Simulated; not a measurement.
# Hg4Sc, r2SCAN0: a self-consistent calculation at fixed positions

Program: an electronic-structure code (development build), plane waves with its own PAW datasets. The cell is a known structure type with other elements put in, then strained and with its atoms displaced. It was generated, and needn't be a real material.

## Input

Lengths are in Å, energies in eV and positions fractional. Keys for the starting density, mixing and convergence are left out.

```yaml
crystal:
  lattice:
    - [-0.004981, 0.088043, 4.393743]
    - [3.574873, -3.56538, 2.121718]
    - [3.489558, 3.475084, -2.129767]
  atoms:
    - { symbol: Hg, position: [0.455643, 0.753276, 0.64418] }
    - { symbol: Hg, position: [0.278442, 0.363795, 0.814641] }
    - { symbol: Hg, position: [0.504616, 0.210455, 0.39645] }
    - { symbol: Hg, position: [0.840269, 0.602823, 0.228387] }
    - { symbol: Sc, position: [0.982602, 0.001814, 0.001389] }
kpoints:
  mp_grid: { grid: [3, 2, 2], shift: [0, 0, 0] }
magnetization:
  spin_polarized: false
scf:
  occupations: { method: fermi_dirac, width: 0.1217 }
hamiltonian:
  pseudopotentials: { kind: paw }
  xc: r2scan0
basis:
  ecutwfc: 500
```

## Result

The hybrid ran on the mesh above. Its free energy and density were then corrected to a 5×4×4 mesh, by adding the change that an r2SCAN run showed between the two meshes.

- Free energy: -57440.1710 eV per cell, -11488.0342 eV per atom (its zero depends on the PAW datasets)
- Valence electrons: 91
- k-points at the start of the run: 8
- Spin: not polarised

Electrons near each atom are the smooth valence density's integral over a sphere (radii in Å: Hg 1.40, Sc 1.40). The spheres may overlap, only waves up to 11 Å⁻¹ are summed, and the values aren't ionic charges.

| Atom | Electrons |
|---|---|
| Hg 1 | 18.65 |
| Hg 2 | 18.72 |
| Hg 3 | 18.71 |
| Hg 4 | 18.66 |
| Sc 5 | 9.27 |

Long-wave Fourier components of the smooth valence density, as its integral over the cell times exp(-iG·r), in electrons:

| h k l | d, Å | Re | Im |
|---|---|---|---|
| 0 1 0 | 5.080 | -11.3 | -2.16 |
| 0 0 1 | 4.953 | -6.12 | 1.74 |
| 1 0 0 | 3.806 | -16.3 | -4.87 |
| 1 0 -1 | 3.732 | -1.33 | 11.4 |
| 1 1 0 | 3.727 | -15.1 | 7.13 |
| 1 1 -1 | 3.673 | -2.26 | -7.97 |
| 0 1 -1 | 3.561 | 0.03 | -1.74 |
| 0 1 1 | 3.531 | -2.34 | -0.22 |
| 1 -1 0 | 2.639 | 9.53 | -4.81 |
| 1 -1 -1 | 2.608 | 44.2 | -3.74 |
| 1 0 1 | 2.601 | 42.1 | -10.1 |
| 1 1 1 | 2.570 | 4.52 | 8.79 |
| 1 2 0 | 2.561 | 46.3 | 4.36 |
| 1 2 -1 | 2.549 | -1.45 | -7.58 |

This state isn't known to be the ground state.
